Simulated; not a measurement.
# V2Ga4F8, PBE: a self-consistent calculation at fixed positions

Program: an electronic-structure code (development build), plane waves with its own PAW datasets. The cell is a known structure type with other elements put in, then strained and with its atoms displaced. It was generated, and needn't be a real material.

## Input

Lengths are in Å, energies in eV and positions fractional. Keys for the starting density, mixing and convergence are left out.

```yaml
crystal:
  lattice:
    - [3.340889, -0.038666, 0.0684]
    - [-0.110281, 9.685956, 0.045411]
    - [-0.165478, 0.03016, 5.598723]
  atoms:
    - { symbol: V, position: [0.990335, 0.032439, 0.976803] }
    - { symbol: V, position: [0.050478, 0.506725, 0.522279] }
    - { symbol: Ga, position: [0.443937, 0.187228, 0.384973] }
    - { symbol: Ga, position: [0.541503, 0.69056, 0.075387] }
    - { symbol: Ga, position: [0.513009, 0.832131, 0.572846] }
    - { symbol: Ga, position: [0.513348, 0.293723, 0.950906] }
    - { symbol: F, position: [0.540067, 0.452947, 0.242423] }
    - { symbol: F, position: [0.476432, 0.95152, 0.211861] }
    - { symbol: F, position: [0.448579, 0.523769, 0.751962] }
    - { symbol: F, position: [0.545818, 0.055715, 0.769778] }
    - { symbol: F, position: [0.92597, 0.187043, 0.12871] }
    - { symbol: F, position: [0.963371, 0.691882, 0.418271] }
    - { symbol: F, position: [0.988638, 0.793148, 0.847287] }
    - { symbol: F, position: [0.012721, 0.313297, 0.644144] }
kpoints:
  mp_grid: { grid: [5, 2, 3], shift: [0.5, 0.0, 0.0] }
magnetization:
  spin_polarized: false
scf:
  occupations: { method: fermi_dirac }
  lower_state_search: "off"
hamiltonian:
  pseudopotentials: { kind: paw }
  xc: pbe
basis:
  ecutwfc: 420
```

## Result

- Free energy: -27419.7674 eV per cell, -1958.5548 eV per atom (its zero depends on the PAW datasets)
- Energy extrapolated to zero smearing: -27419.4595 eV per cell
- Valence electrons: 134
- k-points at the start of the run: 16
- Spin: not polarised

Electrons near each atom are the smooth valence density's integral over a sphere (radii in Å: V 1.40, Ga 1.40, F 0.96). The spheres may overlap, only waves up to 11 Å⁻¹ are summed, and the values aren't ionic charges.

| Atom | Electrons |
|---|---|
| V 1 | 12.80 |
| V 2 | 12.50 |
| Ga 3 | 11.83 |
| Ga 4 | 11.70 |
| Ga 5 | 11.79 |
| Ga 6 | 12.00 |
| F 7 | 6.67 |
| F 8 | 6.68 |
| F 9 | 6.73 |
| F 10 | 6.74 |
| F 11 | 6.88 |
| F 12 | 6.74 |
| F 13 | 6.70 |
| F 14 | 6.70 |

Long-wave Fourier components of the smooth valence density, as its integral over the cell times exp(-iG·r), in electrons:

| h k l | d, Å | Re | Im |
|---|---|---|---|
| 0 1 0 | 9.684 | 1.77 | -3.92 |
| 0 0 1 | 5.601 | 3.48 | 1.61 |
| 0 1 1 | 4.870 | 11.0 | -7.27 |
| 0 2 0 | 4.842 | -8.15 | -4.85 |
| 0 1 -1 | 4.827 | 17.5 | -5.66 |
| 0 2 1 | 3.682 | -13.9 | -2.35 |
| 0 2 -1 | 3.644 | 8.27 | -10.1 |
| 1 0 0 | 3.341 | -20.0 | 2.48 |
| 0 3 0 | 3.228 | -5.70 | -2.91 |
| 1 -1 0 | 3.180 | 0.71 | 2.31 |
| 1 1 0 | 3.136 | -5.55 | 4.08 |
| 1 0 -1 | 2.881 | -7.00 | 0.54 |
| 1 0 1 | 2.858 | -3.32 | 16.2 |
| 0 3 1 | 2.809 | 32.7 | -5.54 |

This state isn't known to be the ground state.
